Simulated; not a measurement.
# KPtS2O8, PBE with spin-orbit coupling: a self-consistent calculation at fixed positions

Program: an electronic-structure code (development build), plane waves with its own PAW datasets. The cell is a known structure type with other elements put in, then strained and with its atoms displaced. It was generated, and needn't be a real material.

## Input

Lengths are in Å, energies in eV and positions fractional. Keys for the starting density, mixing and convergence are left out.

```yaml
crystal:
  lattice:
    - [4.485302, -0.007083, -0.083388]
    - [-2.248785, 4.058002, 0.019348]
    - [-0.141047, -0.043644, 8.267945]
  atoms:
    - { symbol: K, position: [0.012472, 0.022814, 0.983473] }
    - { symbol: Pt, position: [0.01385, 0.998055, 0.492623] }
    - { symbol: S, position: [0.322108, 0.649315, 0.235761] }
    - { symbol: S, position: [0.735462, 0.380572, 0.790588] }
    - { symbol: O, position: [0.333495, 0.693678, 0.006262] }
    - { symbol: O, position: [0.701905, 0.325086, 0.976055] }
    - { symbol: O, position: [0.297954, 0.312286, 0.310595] }
    - { symbol: O, position: [0.633742, 0.96969, 0.314896] }
    - { symbol: O, position: [0.014811, 0.644795, 0.317975] }
    - { symbol: O, position: [0.362075, 0.341996, 0.680728] }
    - { symbol: O, position: [0.970742, 0.607332, 0.699743] }
    - { symbol: O, position: [0.648515, 0.004364, 0.673857] }
kpoints:
  mp_grid: { grid: [5, 5, 2], shift: [0.0, 0.5, 0.0] }
magnetization:
  noncollinear: true
  spin_orbit: true
scf:
  occupations: { method: fermi_dirac }
hamiltonian:
  pseudopotentials: { kind: paw_fr }
  xc: pbe
basis:
  ecutwfc: 420
```

## Result

- Free energy: -20424.0756 eV per cell, -1702.0063 eV per atom (its zero depends on the PAW datasets)
- Energy extrapolated to zero smearing: -20423.9962 eV per cell
- Valence electrons: 87
- k-points at the start of the run: 26
- Spin: spinor wavefunctions, with every site's spin moment under 0.01 μB

Electrons near each atom are the smooth valence density's integral over a sphere (radii in Å: K 1.40, Pt 1.40, S 1.32, O 0.95). The spheres may overlap, only waves up to 11 Å⁻¹ are summed, and the values aren't ionic charges.

| Atom | Electrons |
|---|---|
| K 1 | 7.96 |
| Pt 2 | 16.60 |
| S 3 | 7.51 |
| S 4 | 8.51 |
| O 5 | 5.46 |
| O 6 | 5.74 |
| O 7 | 5.72 |
| O 8 | 5.74 |
| O 9 | 5.80 |
| O 10 | 5.54 |
| O 11 | 6.11 |
| O 12 | 5.48 |

Long-wave Fourier components of the smooth valence density, as its integral over the cell times exp(-iG·r), in electrons:

| h k l | d, Å | Re | Im |
|---|---|---|---|
| 0 0 1 | 8.264 | -8.92 | 0.52 |
| 0 0 2 | 4.132 | 2.24 | 4.67 |
| 0 1 0 | 4.054 | 9.11 | -1.07 |
| 1 -1 0 | 3.929 | 6.26 | 0.45 |
| 1 0 0 | 3.918 | 12.1 | -1.26 |
| 0 1 -1 | 3.656 | -17.5 | 1.84 |
| 0 1 1 | 3.624 | -4.63 | -2.62 |
| 1 0 -1 | 3.591 | -0.79 | 1.46 |
| 1 -1 -1 | 3.585 | -19.5 | 2.14 |
| 1 -1 1 | 3.513 | -5.55 | -0.23 |
| 1 0 1 | 3.491 | -17.7 | 1.32 |
| 0 1 -2 | 2.910 | 15.1 | -1.46 |
| 1 0 -2 | 2.896 | 13.8 | -4.39 |
| 1 -1 -2 | 2.885 | 10.6 | -0.81 |

A later search on this cell and these settings reached a state 1.9 meV per atom lower, so the state above isn't the ground state.
